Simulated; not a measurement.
# V2Cr4O8, PBE +U: a self-consistent calculation at fixed positions

Program: an electronic-structure code (development build), plane waves with its own PAW datasets. The cell is a known structure type with other elements put in, at an estimated volume. It was generated, and needn't be a real material.

## Input

Lengths are in Å, energies in eV and positions fractional. Keys for the starting density, mixing and convergence are left out.

```yaml
crystal:
  lattice:
    - [0.0, 4.10386182, 4.10386182]
    - [4.10386182, 0.0, 4.10386182]
    - [4.10386182, 4.10386182, 0.0]
  atoms:
    - { symbol: V, position: [0.125, 0.125, 0.125], spin: 2.0 }
    - { symbol: V, position: [0.875, 0.875, 0.875], spin: -2.0 }
    - { symbol: Cr, position: [0.5, 0.5, 0.5], spin: 3.0 }
    - { symbol: Cr, position: [0.0, 0.5, 0.5], spin: -3.0 }
    - { symbol: Cr, position: [0.5, 0.5, 0.0], spin: 3.0 }
    - { symbol: Cr, position: [0.5, 0.0, 0.5], spin: -3.0 }
    - { symbol: O, position: [0.2666, 0.2666, 0.2666] }
    - { symbol: O, position: [0.2998, 0.7334, 0.7334] }
    - { symbol: O, position: [0.2666, 0.2666, 0.7002] }
    - { symbol: O, position: [0.7334, 0.2998, 0.7334] }
    - { symbol: O, position: [0.7002, 0.2666, 0.2666] }
    - { symbol: O, position: [0.7334, 0.7334, 0.7334] }
    - { symbol: O, position: [0.2666, 0.7002, 0.2666] }
    - { symbol: O, position: [0.7334, 0.7334, 0.2998] }
kpoints:
  mp_grid: { grid: [4, 4, 4], shift: [0.0, 0.0, 0.0] }
magnetization:
  spin_polarized: true
scf:
  occupations: { method: gaussian, width: 0.0421 }
hamiltonian:
  pseudopotentials: { kind: paw }
  xc: pbe
  hubbard:
    projectors: all-electron-ortho-atomic
    sites:
      - { species: Cr, l: d, u_eff: 1.07 }
      - { species: V, l: d, u_eff: 6.7 }
basis:
  ecutwfc: 420
```

## Result

- Free energy: -23871.6413 eV per cell, -1705.1172 eV per atom (its zero depends on the PAW datasets)
- Energy extrapolated to zero smearing: -23871.6413 eV per cell
- Valence electrons: 130
- k-points at the start of the run: 18
- Spin: collinear
- Total spin moment of the cell: about 0.0 μB

Electrons near each atom are the smooth valence density's integral over a sphere (radii in Å: V 1.40, Cr 1.40, O 0.95). The spheres may overlap, only waves up to 11 Å⁻¹ are summed, and the values aren't ionic charges. The spin moments are the program's own, from other spheres that don't overlap.

| Atom | Electrons | Spin moment, μB |
|---|---|---|
| V 1 | 12.41 | 2.14 |
| V 2 | 12.41 | -2.14 |
| Cr 3 | 14.75 | 2.27 |
| Cr 4 | 14.75 | -2.27 |
| Cr 5 | 14.75 | 2.27 |
| Cr 6 | 14.75 | -2.27 |
| O 7 | 5.88 | -0.02 |
| O 8 | 5.88 | 0.02 |
| O 9 | 5.88 | -0.02 |
| O 10 | 5.88 | 0.02 |
| O 11 | 5.87 | 0.00 |
| O 12 | 5.87 | 0.00 |
| O 13 | 5.87 | 0.00 |
| O 14 | 5.87 | 0.00 |

Long-wave Fourier components of the smooth valence density, as its integral over the cell times exp(-iG·r), in electrons:

| h k l | d, Å | Re | Im |
|---|---|---|---|
| 0 0 1 | 4.739 | -15.0 | -0.03 |
| 0 1 0 | 4.739 | -15.0 | 0.03 |
| 1 0 0 | 4.739 | -15.0 | 0.03 |
| 1 1 1 | 4.739 | 15.0 | -0.03 |
| 0 1 -1 | 2.902 | 17.8 | 0.09 |
| 1 0 -1 | 2.902 | 17.8 | 0.09 |
| 1 1 2 | 2.902 | -17.9 | 0.00 |
| 1 2 1 | 2.902 | -17.8 | -0.09 |
| 1 -1 0 | 2.902 | 17.9 | 0.00 |
| 2 1 1 | 2.902 | -17.8 | -0.09 |
| 0 1 2 | 2.475 | -24.9 | 0.06 |
| 0 2 1 | 2.475 | -24.9 | -0.06 |
| 1 0 2 | 2.475 | -24.9 | 0.06 |
| 1 1 -1 | 2.475 | 24.8 | 0.05 |

This state isn't known to be the ground state.
